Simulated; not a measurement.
# Ti2S6Ba2, a composed functional: a self-consistent calculation at fixed positions

Program: an electronic-structure code (development build), plane waves with its own PAW datasets. The cell is disordered. It was generated, and needn't be a real material.

## Input

Lengths are in Å, energies in eV and positions fractional. Keys for the starting density, mixing and convergence are left out.

```yaml
crystal:
  lattice:
    - [5.585181, 0.338041, -0.681232]
    - [-0.254735, 7.406858, 1.005118]
    - [-0.631754, 0.155912, 5.897421]
  atoms:
    - { symbol: Ti, position: [0.275542, 0.356509, 0.989275] }
    - { symbol: Ti, position: [0.845754, 0.023419, 0.889174] }
    - { symbol: S, position: [0.68442, 0.153564, 0.235218] }
    - { symbol: S, position: [0.98619, 0.627877, 0.03407] }
    - { symbol: S, position: [0.733668, 0.378604, 0.909496] }
    - { symbol: S, position: [0.454909, 0.911077, 0.375916] }
    - { symbol: S, position: [0.887525, 0.885743, 0.499414] }
    - { symbol: S, position: [0.391922, 0.936511, 0.963133] }
    - { symbol: Ba, position: [0.665714, 0.537774, 0.388456] }
    - { symbol: Ba, position: [0.195023, 0.208269, 0.511144] }
kpoints:
  mp_grid: { grid: [4, 3, 3], shift: [0.5, 0.0, 0.5] }
magnetization:
  spin_polarized: false
scf:
  occupations: { method: fermi_dirac, width: 0.0134 }
  lower_state_search: "off"
hamiltonian:
  pseudopotentials: { kind: paw }
  xc: { exchange: { rpbe: 0.34, slater: 0.66 }, correlation: lda }
basis:
  ecutwfc: 420
```

## Result

- Free energy: -22004.1975 eV per cell, -2200.4198 eV per atom (its zero depends on the PAW datasets)
- Energy extrapolated to zero smearing: -22004.1932 eV per cell
- Valence electrons: 80
- k-points at the start of the run: 18
- Spin: not polarised

Electrons near each atom are the smooth valence density's integral over a sphere (radii in Å: Ti 1.40, S 1.32, Ba 1.40). The spheres may overlap, only waves up to 11 Å⁻¹ are summed, and the values aren't ionic charges.

| Atom | Electrons |
|---|---|
| Ti 1 | 10.65 |
| Ti 2 | 10.49 |
| S 3 | 5.41 |
| S 4 | 5.21 |
| S 5 | 5.32 |
| S 6 | 5.30 |
| S 7 | 5.31 |
| S 8 | 5.21 |
| Ba 9 | 7.43 |
| Ba 10 | 7.51 |

Long-wave Fourier components of the smooth valence density, as the integral over the cell of the density times exp(-iG·r), in electrons:

| h k l | d, Å | Re | Im |
|---|---|---|---|
| 0 1 0 | 7.370 | 7.04 | -11.8 |
| 0 0 1 | 5.699 | 11.1 | -2.30 |
| 1 0 0 | 5.487 | 0.76 | 5.86 |
| 0 1 1 | 4.931 | -0.42 | -1.67 |
| 1 1 0 | 4.506 | -5.02 | 5.54 |
| 1 0 -1 | 4.500 | 2.03 | -9.72 |
| 1 -1 0 | 4.304 | 8.81 | 3.18 |
| 0 1 -1 | 4.178 | -5.34 | -10.4 |
| 1 -1 -1 | 4.014 | -1.72 | 0.13 |
| 1 1 -1 | 3.688 | 4.23 | 9.56 |
| 0 2 0 | 3.685 | 9.01 | 6.86 |
| 1 0 1 | 3.566 | 2.57 | 4.58 |
| 1 1 1 | 3.398 | -2.62 | 15.6 |
| 0 2 1 | 3.366 | 1.47 | 8.64 |

This state isn't known to be the ground state.
